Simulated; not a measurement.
# NCH5, PBE: a self-consistent calculation at fixed positions

Program: an electronic-structure code (development build), plane waves with its own PAW datasets. The system is an isolated atom, molecule or cluster in a periodic box.

## Input

Lengths are in Å, energies in eV and positions fractional. Keys for the starting density, mixing and convergence are left out.

```yaml
crystal:
  lattice:
    - [9.342993, 0.0, 0.0]
    - [0.0, 10.325667, 0.0]
    - [0.0, 0.0, 10.290259]
  atoms:
    - { symbol: "N", position: [0.467463361, 0.438783765, 0.451615402] }
    - { symbol: C, position: [0.490550122, 0.531173858, 0.559470741] }
    - { symbol: H, position: [0.494450638, 0.486962126, 0.370474601] }
    - { symbol: H, position: [0.5449726, 0.369204189, 0.464860711] }
    - { symbol: H, position: [0.483985553, 0.630795811, 0.523672564] }
    - { symbol: H, position: [0.591963793, 0.516305581, 0.602877927] }
    - { symbol: H, position: [0.408036207, 0.518522135, 0.629525399] }
kpoints:
  mp_grid: { grid: [1, 1, 1], shift: [0.0, 0.0, 0.0] }
magnetization:
  spin_polarized: false
scf:
  occupations: { method: fermi_dirac }
  lower_state_search: "off"
hamiltonian:
  pseudopotentials: { kind: paw }
  xc: pbe
basis:
  ecutwfc: 420
```

## Result

- Free energy: -715.2820 eV per cell, -102.1831 eV per atom (its zero depends on the PAW datasets)
- Energy extrapolated to zero smearing: -715.2820 eV per cell
- Valence electrons: 14
- k-points at the start of the run: 1
- Spin: not polarised

Electrons near each atom are the smooth valence density's integral over a sphere (radii in Å: N 1.02, C 1.06, H 0.66). The spheres may overlap, only waves up to 11 Å⁻¹ are summed, and the values aren't ionic charges.

| Atom | Electrons |
|---|---|
| N 1 | 5.44 |
| C 2 | 4.74 |
| H 3 | 1.00 |
| H 4 | 0.95 |
| H 5 | 0.88 |
| H 6 | 0.93 |
| H 7 | 0.92 |

Long-wave Fourier components of the smooth valence density, as its integral over the cell times exp(-iG·r), in electrons:

| h k l | d, Å | Re | Im |
|---|---|---|---|
| 0 1 0 | 10.326 | -12.4 | -1.00 |
| 0 0 1 | 10.290 | -12.2 | 0.45 |
| 1 0 0 | 9.343 | -12.8 | -1.23 |
| 0 1 1 | 7.289 | 9.46 | 0.43 |
| 0 1 -1 | 7.289 | 12.0 | 1.47 |
| 1 1 0 | 6.928 | 11.2 | 2.03 |
| 1 -1 0 | 6.928 | 11.6 | 0.20 |
| 1 0 1 | 6.917 | 11.1 | 0.77 |
| 1 0 -1 | 6.917 | 11.4 | 1.35 |
| 1 1 1 | 5.747 | -8.41 | -1.33 |
| 1 1 -1 | 5.747 | -11.0 | -2.31 |
| 1 -1 1 | 5.747 | -11.1 | 0.13 |
| 1 -1 -1 | 5.747 | -9.02 | -0.32 |
| 0 2 0 | 5.163 | 8.62 | 1.61 |

This state isn't known to be the ground state.
